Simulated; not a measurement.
# Pb2V2O6, r2SCAN: a self-consistent calculation at fixed positions

Program: an electronic-structure code (development build), plane waves with its own PAW datasets. The cell matches entry 4004043 of the Crystallography Open Database, at 1.038 times its volume per atom.

## Input

Lengths are in Å, energies in eV and positions fractional. Keys for the starting density, mixing and convergence are left out.

```yaml
crystal:
  lattice:
    - [3.85492475, 0.0, 0.0]
    - [0.0, 7.70984949, 0.0]
    - [0.0, 0.0, 4.75707116]
  atoms:
    - { symbol: Pb, position: [0.0, 0.0, 0.0] }
    - { symbol: Pb, position: [0.0, 0.5, 0.0] }
    - { symbol: V, position: [0.5, 0.25, 0.5674] }
    - { symbol: V, position: [0.5, 0.75, 0.5674] }
    - { symbol: O, position: [0.5, 0.25, 0.2102] }
    - { symbol: O, position: [0.5, 0.75, 0.2102] }
    - { symbol: O, position: [0.5, 0.0, 0.6915] }
    - { symbol: O, position: [0.5, 0.5, 0.6915] }
    - { symbol: O, position: [0.0, 0.25, 0.6915] }
    - { symbol: O, position: [0.0, 0.75, 0.6915] }
kpoints:
  mp_grid: { grid: [5, 3, 4], shift: [0.0, 0.5, 0.0] }
magnetization:
  spin_polarized: true
scf:
  occupations: { method: fermi_dirac }
hamiltonian:
  pseudopotentials: { kind: paw }
  xc: r2scan
basis:
  ecutwfc: 500
```

## Result

- Free energy: -33092.7942 eV per cell, -3309.2794 eV per atom (its zero depends on the PAW datasets)
- Energy extrapolated to zero smearing: -33092.7900 eV per cell
- Valence electrons: 90
- k-points at the start of the run: 31 (the crystal's symmetry wasn't imposed)
- Spin: collinear
- Total spin moment of the cell: about 0.0 μB

Electrons near each atom are the smooth valence density's integral over a sphere (radii in Å: Pb 1.40, V 1.40, O 0.95). The spheres may overlap, only waves up to 11 Å⁻¹ are summed, and the values aren't ionic charges. The spin moments are the program's own, from other spheres that don't overlap.

| Atom | Electrons | Spin moment, μB |
|---|---|---|
| Pb 1 | 11.87 | 0.00 |
| Pb 2 | 11.87 | 0.00 |
| V 3 | 13.09 | -0.74 |
| V 4 | 13.09 | 0.74 |
| O 5 | 5.67 | 0.09 |
| O 6 | 5.67 | -0.09 |
| O 7 | 5.71 | 0.00 |
| O 8 | 5.71 | 0.00 |
| O 9 | 5.71 | -0.01 |
| O 10 | 5.71 | 0.01 |

Long-wave Fourier components of the smooth valence density, as its integral over the cell times exp(-iG·r), in electrons:

| h k l | d, Å | Re | Im |
|---|---|---|---|
| 0 0 1 | 4.757 | -3.34 | 18.2 |
| 1 0 0 | 3.855 | -10.5 | 0.00 |
| 0 2 0 | 3.855 | -10.5 | 0.00 |
| 1 0 1 | 2.995 | 27.7 | 1.95 |
| 1 0 -1 | 2.995 | 27.7 | -1.95 |
| 0 2 1 | 2.995 | 27.7 | 1.94 |
| 0 2 -1 | 2.995 | 27.7 | -1.94 |
| 1 2 0 | 2.726 | 20.1 | 0.00 |
| 1 -2 0 | 2.726 | 20.1 | 0.00 |
| 0 0 2 | 2.378 | 2.74 | -24.1 |
| 1 2 1 | 2.365 | 6.05 | -15.7 |
| 1 2 -1 | 2.365 | 6.05 | 15.7 |
| 1 -2 1 | 2.365 | 6.05 | -15.7 |
| 1 -2 -1 | 2.365 | 6.05 | 15.7 |

This state isn't known to be the ground state.
